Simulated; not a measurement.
# O4Sc2Rb2SnF4, PBE: a self-consistent calculation at fixed positions

Program: an electronic-structure code (development build), plane waves with its own PAW datasets. The cell is a stack of two films. It was generated, and needn't be a real material.

## Input

Lengths are in Å, energies in eV and positions fractional. Keys for the starting density, mixing and convergence are left out.

```yaml
crystal:
  lattice:
    - [3.64591, -0.005064, -0.004634]
    - [-1.817914, -3.616819, 0.006299]
    - [-0.017955, -0.0155, 14.114291]
  atoms:
    - { symbol: O, position: [0.431629, 0.832172, 0.474449] }
    - { symbol: O, position: [0.06721, 0.134139, 0.165775] }
    - { symbol: O, position: [0.44057, 0.862853, 0.056738] }
    - { symbol: O, position: [0.119258, 0.177109, 0.360377] }
    - { symbol: Sc, position: [0.758953, 0.50952, 0.419524] }
    - { symbol: Sc, position: [0.763209, 0.470754, 0.104755] }
    - { symbol: Rb, position: [0.131251, 0.181867, 0.568036] }
    - { symbol: Rb, position: [0.416922, 0.797608, 0.257581] }
    - { symbol: Sn, position: [0.52698, 0.338505, 0.924005] }
    - { symbol: F, position: [0.126185, 0.559981, 0.675101] }
    - { symbol: F, position: [0.728739, 0.724563, 0.855736] }
    - { symbol: F, position: [0.032457, 0.346308, 0.92921] }
    - { symbol: F, position: [0.433102, 0.1335, 0.764172] }
kpoints:
  mp_grid: { grid: [6, 5, 2], shift: [0.0, 0.5, 0.0] }
magnetization:
  spin_polarized: false
scf:
  occupations: { method: fermi_dirac }
  lower_state_search: "off"
hamiltonian:
  pseudopotentials: { kind: paw }
  xc: pbe
basis:
  ecutwfc: 420
```

## Result

- Free energy: -22330.1668 eV per cell, -1717.7051 eV per atom (its zero depends on the PAW datasets)
- Energy extrapolated to zero smearing: -22330.0457 eV per cell
- Valence electrons: 106
- k-points at the start of the run: 32
- Spin: not polarised

Electrons near each atom are the smooth valence density's integral over a sphere (radii in Å: O 0.95, Sc 1.40, Rb 1.40, Sn 1.40, F 0.96). The spheres may overlap, only waves up to 11 Å⁻¹ are summed, and the values aren't ionic charges.

| Atom | Electrons |
|---|---|
| O 1 | 5.59 |
| O 2 | 5.57 |
| O 3 | 5.53 |
| O 4 | 5.57 |
| Sc 5 | 9.39 |
| Sc 6 | 9.49 |
| Rb 7 | 7.67 |
| Rb 8 | 7.67 |
| Sn 9 | 13.68 |
| F 10 | 6.56 |
| F 11 | 6.88 |
| F 12 | 6.95 |
| F 13 | 6.53 |

Long-wave Fourier components of the smooth valence density, as its integral over the cell times exp(-iG·r), in electrons:

| h k l | d, Å | Re | Im |
|---|---|---|---|
| 0 0 1 | 14.114 | 9.71 | -1.54 |
| 0 0 2 | 7.057 | 9.73 | 9.88 |
| 0 0 3 | 4.705 | -5.64 | -1.93 |
| 0 1 0 | 3.619 | -9.80 | -9.79 |
| 0 0 4 | 3.529 | -13.0 | 12.7 |
| 0 1 1 | 3.508 | -0.74 | -10.7 |
| 0 1 -1 | 3.504 | -10.2 | -1.77 |
| 1 0 0 | 3.260 | -5.77 | -1.97 |
| 1 -1 0 | 3.253 | -0.12 | -5.62 |
| 0 1 2 | 3.223 | -4.09 | -8.11 |
| 0 1 -2 | 3.218 | -11.2 | 1.08 |
| 1 0 -1 | 3.177 | -9.95 | 12.6 |
| 1 0 1 | 3.175 | -5.19 | 6.29 |
| 1 -1 -1 | 3.172 | -3.80 | -5.16 |

This state isn't known to be the ground state.
